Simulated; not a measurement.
# O12Sn4, a composed functional: a self-consistent calculation at fixed positions

Program: an electronic-structure code (development build), plane waves with its own PAW datasets. The cell is a known structure type with other elements put in, then strained and with its atoms displaced. It was generated, and needn't be a real material.

## Input

Lengths are in Å, energies in eV and positions fractional. Keys for the starting density, mixing and convergence are left out.

```yaml
crystal:
  lattice:
    - [-4.116897, 3.935694, 3.139808]
    - [4.343437, -4.083862, 3.592978]
    - [3.977367, 3.944332, -3.319002]
  atoms:
    - { symbol: O, position: [0.209629, 0.268171, 0.496978] }
    - { symbol: O, position: [0.284393, 0.782127, 0.063712] }
    - { symbol: O, position: [0.772815, 0.720266, 0.498065] }
    - { symbol: O, position: [0.70743, 0.22107, 0.943131] }
    - { symbol: O, position: [0.060393, 0.249583, 0.31537] }
    - { symbol: O, position: [0.258121, 0.939588, 0.183414] }
    - { symbol: O, position: [0.930708, 0.750374, 0.679854] }
    - { symbol: O, position: [0.747861, 0.063001, 0.820664] }
    - { symbol: O, position: [0.431314, 0.740425, 0.175597] }
    - { symbol: O, position: [0.248267, 0.420842, 0.687449] }
    - { symbol: O, position: [0.571691, 0.256716, 0.815726] }
    - { symbol: O, position: [0.749754, 0.57202, 0.331419] }
    - { symbol: Sn, position: [0.251361, 0.249781, 0.999957] }
    - { symbol: Sn, position: [0.755325, 0.750413, 0.005424] }
    - { symbol: Sn, position: [0.765305, 0.251883, 0.502895] }
    - { symbol: Sn, position: [0.263451, 0.756094, 0.506652] }
kpoints:
  mp_grid: { grid: [4, 4, 3], shift: [0.5, 0.5, 0.0] }
magnetization:
  spin_polarized: false
scf:
  occupations: { method: fermi_dirac }
  lower_state_search: "off"
hamiltonian:
  pseudopotentials: { kind: paw }
  xc: { exchange: { pbe: 0.52, b88: 0.48 }, correlation: pbe }
basis:
  ecutwfc: 420
```

## Result

- Free energy: -30918.3501 eV per cell, -1932.3969 eV per atom (its zero depends on the PAW datasets)
- Energy extrapolated to zero smearing: -30918.3281 eV per cell
- Valence electrons: 128
- k-points at the start of the run: 24
- Spin: not polarised

Electrons near each atom are the smooth valence density's integral over a sphere (radii in Å: O 0.95, Sn 1.40). The spheres may overlap, only waves up to 11 Å⁻¹ are summed, and the values aren't ionic charges.

| Atom | Electrons |
|---|---|
| O 1 | 6.41 |
| O 2 | 6.41 |
| O 3 | 6.62 |
| O 4 | 6.35 |
| O 5 | 6.05 |
| O 6 | 5.90 |
| O 7 | 6.08 |
| O 8 | 5.76 |
| O 9 | 6.05 |
| O 10 | 5.93 |
| O 11 | 6.14 |
| O 12 | 6.12 |
| Sn 13 | 11.93 |
| Sn 14 | 11.93 |
| Sn 15 | 11.97 |
| Sn 16 | 11.96 |

Long-wave Fourier components of the smooth valence density, as its integral over the cell times exp(-iG·r), in electrons:

| h k l | d, Å | Re | Im |
|---|---|---|---|
| 1 -1 0 | 5.807 | 0.11 | 1.00 |
| 0 0 1 | 5.623 | -0.78 | 0.20 |
| 0 1 0 | 5.398 | 0.66 | -0.40 |
| 0 1 -1 | 5.222 | -0.62 | 0.03 |
| 1 0 -1 | 5.063 | -1.32 | -0.68 |
| 1 0 0 | 5.004 | -0.19 | 0.40 |
| 1 -1 -1 | 4.152 | 14.2 | -0.71 |
| 1 -1 1 | 3.936 | 14.8 | -1.67 |
| 1 -2 0 | 3.370 | -20.0 | -0.10 |
| 1 1 -1 | 3.358 | 20.0 | 3.13 |
| 1 -2 1 | 3.268 | 18.5 | -0.36 |
| 0 1 1 | 3.240 | 19.3 | -0.28 |
| 2 -1 -1 | 3.152 | -18.3 | -1.40 |
| 1 0 -2 | 3.141 | 19.6 | 0.70 |

This state isn't known to be the ground state.
